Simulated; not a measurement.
# CeCsO2, r2SCAN: a self-consistent calculation at fixed positions

Program: an electronic-structure code (development build), plane waves with its own PAW datasets. The cell is a known structure type with other elements put in, then strained and with its atoms displaced. It was generated, and needn't be a real material.

## Input

Lengths are in Å, energies in eV and positions fractional. Keys for the starting density, mixing and convergence are left out.

```yaml
crystal:
  lattice:
    - [1.853336, 3.212584, 0.000152]
    - [-1.855952, 3.214094, 0.001534]
    - [-0.001608, -2.140479, 6.655767]
  atoms:
    - { symbol: Ce, position: [0.52236, 0.498259, 0.500576] }
    - { symbol: Cs, position: [0.010614, 0.970472, 0.979766] }
    - { symbol: O, position: [0.188635, 0.204515, 0.650797] }
    - { symbol: O, position: [0.761408, 0.798517, 0.308138] }
kpoints:
  mp_grid: { grid: [6, 6, 3], shift: [0.0, 0.5, 0.0] }
magnetization:
  spin_polarized: false
scf:
  occupations: { method: methfessel_paxton, width: 0.0565 }
  lower_state_search: standard
hamiltonian:
  pseudopotentials: { kind: paw }
  xc: r2scan
basis:
  ecutwfc: 500
```

## Result

- Free energy: -13418.1203 eV per cell, -3354.5301 eV per atom (its zero depends on the PAW datasets)
- Energy extrapolated to zero smearing: -13418.1200 eV per cell
- Valence electrons: 33
- k-points at the start of the run: 54
- Spin: not polarised

Electrons near each atom are the smooth valence density's integral over a sphere (radii in Å: Ce 1.40, Cs 1.40, O 0.95). The spheres may overlap, only waves up to 11 Å⁻¹ are summed, and the values aren't ionic charges.

| Atom | Electrons |
|---|---|
| Ce 1 | 9.39 |
| Cs 2 | 6.75 |
| O 3 | 5.71 |
| O 4 | 5.63 |

Long-wave Fourier components of the smooth valence density, as its integral over the cell times exp(-iG·r), in electrons:

| h k l | d, Å | Re | Im |
|---|---|---|---|
| 0 0 1 | 6.656 | -8.13 | 0.17 |
| 0 0 2 | 3.328 | 3.68 | -0.51 |
| 0 1 0 | 3.173 | 1.04 | 0.55 |
| 1 1 -1 | 3.172 | -1.95 | 0.58 |
| 1 0 0 | 3.171 | 0.50 | 0.84 |
| 1 1 0 | 3.059 | -0.22 | -1.45 |
| 0 1 -1 | 3.058 | -1.22 | 1.52 |
| 1 0 -1 | 3.058 | -1.26 | -1.49 |
| 0 1 1 | 2.703 | 12.0 | 1.44 |
| 1 1 -2 | 2.701 | 13.7 | -1.60 |
| 1 0 1 | 2.700 | 12.2 | 1.40 |
| 1 1 1 | 2.504 | 5.07 | 2.73 |
| 1 0 -2 | 2.503 | 3.96 | -0.70 |
| 0 1 -2 | 2.503 | 3.49 | -1.53 |

This state isn't known to be the ground state.
